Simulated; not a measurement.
# Hg2Ce2Cs2Se6, PBE: a self-consistent calculation at fixed positions

Program: an electronic-structure code (development build), plane waves with its own PAW datasets. The cell is strained, with displaced atoms. It was generated, and needn't be a real material.

## Input

Lengths are in Å, energies in eV and positions fractional. Keys for the starting density, mixing and convergence are left out.

```yaml
crystal:
  lattice:
    - [4.364305, 0.07988, 0.00546]
    - [2.038122, -7.813007, 0.076007]
    - [-0.014133, 0.105196, -11.667644]
  atoms:
    - { symbol: Hg, position: [0.453443, 0.123242, 0.746949] }
    - { symbol: Hg, position: [0.585673, 0.930382, 0.234162] }
    - { symbol: Ce, position: [0.032521, 0.018012, 0.003108] }
    - { symbol: Ce, position: [0.056703, 1.9e-05, 0.530175] }
    - { symbol: Cs, position: [0.803183, 0.538189, 0.757371] }
    - { symbol: Cs, position: [0.292601, 0.475302, 0.258058] }
    - { symbol: Se, position: [0.368347, 0.235001, 0.930898] }
    - { symbol: Se, position: [0.520349, 0.748996, 0.426256] }
    - { symbol: Se, position: [0.592246, 0.735684, 0.071758] }
    - { symbol: Se, position: [0.278405, 0.251969, 0.564369] }
    - { symbol: Se, position: [0.064065, 0.845727, 0.761764] }
    - { symbol: Se, position: [0.949327, 0.143578, 0.268102] }
kpoints:
  mp_grid: { grid: [4, 3, 2], shift: [0.0, 0.0, 0.0] }
magnetization:
  spin_polarized: false
scf:
  occupations: { method: fermi_dirac }
  lower_state_search: "off"
hamiltonian:
  pseudopotentials: { kind: paw }
  xc: pbe
basis:
  ecutwfc: 420
```

## Result

- Free energy: -84945.4538 eV per cell, -7078.7878 eV per atom (its zero depends on the PAW datasets)
- Energy extrapolated to zero smearing: -84945.1397 eV per cell
- Valence electrons: 178
- k-points at the start of the run: 14
- Spin: not polarised

Electrons near each atom are the smooth valence density's integral over a sphere (radii in Å: Hg 1.40, Ce 1.40, Cs 1.40, Se 1.40). The spheres may overlap, only waves up to 11 Å⁻¹ are summed, and the values aren't ionic charges.

| Atom | Electrons |
|---|---|
| Hg 1 | 18.80 |
| Hg 2 | 18.65 |
| Ce 3 | 9.30 |
| Ce 4 | 9.43 |
| Cs 5 | 6.72 |
| Cs 6 | 6.70 |
| Se 7 | 15.31 |
| Se 8 | 15.03 |
| Se 9 | 15.06 |
| Se 10 | 15.28 |
| Se 11 | 15.03 |
| Se 12 | 15.00 |

Long-wave Fourier components of the smooth valence density, as its integral over the cell times exp(-iG·r), in electrons:

| h k l | d, Å | Re | Im |
|---|---|---|---|
| 0 0 1 | 11.666 | 0.95 | 0.91 |
| 0 1 0 | 7.848 | 53.2 | -4.82 |
| 0 1 -1 | 6.568 | -17.3 | 3.73 |
| 0 1 1 | 6.457 | 20.0 | 1.29 |
| 0 0 2 | 5.833 | -21.5 | -0.35 |
| 0 1 -2 | 4.723 | -18.0 | 3.66 |
| 0 1 2 | 4.641 | -14.5 | -1.42 |
| 1 0 0 | 4.243 | -24.9 | -15.3 |
| 1 1 0 | 4.164 | -26.8 | -9.54 |
| 1 0 1 | 3.990 | 20.1 | 17.0 |
| 1 0 -1 | 3.985 | -30.1 | 1.49 |
| 1 1 -1 | 3.931 | 21.6 | 13.2 |
| 0 2 0 | 3.924 | -26.4 | -10.6 |
| 1 1 1 | 3.912 | -28.2 | 1.03 |

This state isn't known to be the ground state.
